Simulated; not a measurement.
# ReO6Sr2Zn, PBEsol +U: a self-consistent calculation at fixed positions

Program: an electronic-structure code (development build), plane waves with its own PAW datasets. The cell matches entry 4031264 of the Crystallography Open Database, at 0.991 times its volume per atom.

## Input

Lengths are in Å, energies in eV and positions fractional. Keys for the starting density, mixing and convergence are left out.

```yaml
crystal:
  lattice:
    - [0.0, 5.561891, 0.0]
    - [5.561891, 0.0, 0.0]
    - [2.780945, 2.780945, -3.990733]
  atoms:
    - { symbol: Re, position: [0.5, 0.5, 0.0], spin: 2.0 }
    - { symbol: O, position: [0.257, 0.257, 0.486], spin: 0.0 }
    - { symbol: O, position: [0.743, 0.743, 0.514], spin: 0.0 }
    - { symbol: O, position: [0.2238, 0.2934, 0.0], spin: 0.0 }
    - { symbol: O, position: [0.2934, 0.7762, 0.0], spin: 0.0 }
    - { symbol: O, position: [0.7762, 0.7066, 0.0], spin: 0.0 }
    - { symbol: O, position: [0.7066, 0.2238, 0.0], spin: 0.0 }
    - { symbol: Sr, position: [0.75, 0.25, 0.5], spin: 0.0 }
    - { symbol: Sr, position: [0.25, 0.75, 0.5], spin: 0.0 }
    - { symbol: Zn, position: [0.0, 0.0, 0.0], spin: 0.0 }
kpoints:
  mp_grid: { grid: [4, 4, 5], shift: [0.0, 0.0, 0.5] }
magnetization:
  spin_polarized: true
scf:
  occupations: { method: fermi_dirac }
hamiltonian:
  pseudopotentials: { kind: paw }
  xc: pbesol
  hubbard:
    projectors: all-electron-ortho-atomic
    sites: [{ species: Re, l: d, u_eff: 2.55 }]
    double_counting: amf
basis:
  ecutwfc: 420
```

## Result

- Free energy: -24374.8719 eV per cell, -2437.4872 eV per atom (its zero depends on the PAW datasets)
- Energy extrapolated to zero smearing: -24374.8326 eV per cell
- Valence electrons: 83
- k-points at the start of the run: 42
- Spin: collinear
- Total spin moment of the cell: about 0.9 μB

Electrons near each atom are the smooth valence density's integral over a sphere (radii in Å: Re 1.40, O 0.95, Sr 1.40, Zn 1.40). The spheres may overlap, only waves up to 11 Å⁻¹ are summed, and the values aren't ionic charges. The spin moments are the program's own, from other spheres that don't overlap.

| Atom | Electrons | Spin moment, μB |
|---|---|---|
| Re 1 | 14.68 | 0.36 |
| O 2 | 5.71 | 0.04 |
| O 3 | 5.71 | 0.04 |
| O 4 | 5.73 | 0.02 |
| O 5 | 5.73 | 0.03 |
| O 6 | 5.73 | 0.02 |
| O 7 | 5.73 | 0.03 |
| Sr 8 | 8.05 | 0.01 |
| Sr 9 | 8.05 | 0.01 |
| Zn 10 | 11.79 | 0.01 |

Eigenvalues of the Hubbard occupation matrices (spin up; spin down):

- Re 1 5d: 0.43 0.43 0.46 0.51 0.88; 0.39 0.43 0.43 0.43 0.44

Long-wave Fourier components of the smooth valence density, as its integral over the cell times exp(-iG·r), in electrons:

| h k l | d, Å | Re | Im |
|---|---|---|---|
| 1 0 0 | 4.563 | -2.64 | 0.00 |
| 0 1 0 | 4.563 | -2.62 | 0.00 |
| 0 1 1 | 4.563 | -2.62 | 0.00 |
| 1 0 1 | 4.563 | -2.64 | 0.00 |
| 0 0 1 | 3.991 | 17.7 | 0.00 |
| 1 1 1 | 3.933 | 16.7 | 0.00 |
| 1 -1 0 | 3.933 | 16.7 | 0.00 |
| 1 1 0 | 2.801 | 14.7 | 0.00 |
| 1 -1 -1 | 2.801 | 14.7 | 0.00 |
| 1 1 2 | 2.801 | 14.7 | 0.00 |
| 1 -1 1 | 2.801 | 14.7 | 0.00 |
| 0 2 1 | 2.781 | 17.0 | 0.00 |
| 2 0 1 | 2.781 | 17.1 | 0.00 |
| 0 1 2 | 2.400 | 1.50 | 0.00 |

This state isn't known to be the ground state.
